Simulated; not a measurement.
# Au4Se8Ca4, PBE: a self-consistent calculation at fixed positions

Program: an electronic-structure code (development build), plane waves with its own PAW datasets. The cell is a known structure type with other elements put in, then strained and with its atoms displaced. It was generated, and needn't be a real material.

## Input

Lengths are in Å, energies in eV and positions fractional. Keys for the starting density, mixing and convergence are left out.

```yaml
crystal:
  lattice:
    - [7.275784, 0.024662, -0.007931]
    - [0.029541, 8.629646, 0.00607]
    - [-1.845674, -0.001529, 6.571245]
  atoms:
    - { symbol: Au, position: [0.200817, 0.65785, 0.965243] }
    - { symbol: Au, position: [0.775471, 0.126153, 0.513086] }
    - { symbol: Au, position: [0.802401, 0.347937, 0.015568] }
    - { symbol: Au, position: [0.211347, 0.866191, 0.512817] }
    - { symbol: Se, position: [0.395254, 0.833776, 0.226082] }
    - { symbol: Se, position: [0.588422, 0.325649, 0.248625] }
    - { symbol: Se, position: [0.609258, 0.163624, 0.767812] }
    - { symbol: Se, position: [0.426741, 0.685775, 0.724959] }
    - { symbol: Ca, position: [0.289756, 0.366518, 0.4931] }
    - { symbol: Ca, position: [0.724036, 0.843259, 0.001992] }
    - { symbol: Ca, position: [0.74495, 0.626983, 0.560181] }
    - { symbol: Ca, position: [0.301942, 0.139425, 0.980457] }
    - { symbol: Se, position: [0.99339, 0.573049, 0.210503] }
    - { symbol: Se, position: [0.040574, 0.089488, 0.291439] }
    - { symbol: Se, position: [0.015774, 0.397528, 0.788382] }
    - { symbol: Se, position: [0.989382, 0.919327, 0.717542] }
kpoints:
  mp_grid: { grid: [3, 2, 3], shift: [0.5, 0.5, 0.0] }
magnetization:
  spin_polarized: false
scf:
  occupations: { method: fermi_dirac }
  lower_state_search: "off"
hamiltonian:
  pseudopotentials: { kind: paw }
  xc: pbe
basis:
  ecutwfc: 420
```

## Result

- Free energy: -103629.9360 eV per cell, -6476.8710 eV per atom (its zero depends on the PAW datasets)
- Energy extrapolated to zero smearing: -103629.8193 eV per cell
- Valence electrons: 244
- k-points at the start of the run: 9
- Spin: not polarised

Electrons near each atom are the smooth valence density's integral over a sphere (radii in Å: Au 1.40, Se 1.40, Ca 1.40). The spheres may overlap, only waves up to 11 Å⁻¹ are summed, and the values aren't ionic charges.

| Atom | Electrons |
|---|---|
| Au 1 | 17.84 |
| Au 2 | 17.91 |
| Au 3 | 17.95 |
| Au 4 | 17.97 |
| Se 5 | 15.03 |
| Se 6 | 15.08 |
| Se 7 | 15.21 |
| Se 8 | 15.21 |
| Ca 9 | 8.33 |
| Ca 10 | 8.37 |
| Ca 11 | 8.34 |
| Ca 12 | 8.38 |
| Se 13 | 15.03 |
| Se 14 | 14.99 |
| Se 15 | 15.07 |
| Se 16 | 15.14 |

Long-wave Fourier components of the smooth valence density, as its integral over the cell times exp(-iG·r), in electrons:

| h k l | d, Å | Re | Im |
|---|---|---|---|
| 0 1 0 | 8.630 | 5.73 | -1.25 |
| 1 0 0 | 7.003 | 20.8 | -1.31 |
| 0 0 1 | 6.569 | 2.21 | 8.49 |
| 1 0 -1 | 5.611 | 5.07 | 0.75 |
| 1 1 0 | 5.456 | 46.0 | -3.65 |
| 1 -1 0 | 5.419 | -51.8 | -1.93 |
| 0 1 1 | 5.231 | -35.3 | 1.71 |
| 0 1 -1 | 5.223 | -22.0 | -3.41 |
| 1 1 -1 | 4.713 | -6.91 | -4.07 |
| 1 -1 -1 | 4.695 | -6.65 | -1.65 |
| 0 2 0 | 4.315 | -22.7 | 2.18 |
| 1 0 1 | 4.250 | -2.21 | 2.56 |
| 1 1 1 | 3.820 | -37.1 | 0.94 |
| 1 -1 1 | 3.805 | -45.1 | -0.95 |

This state isn't known to be the ground state.
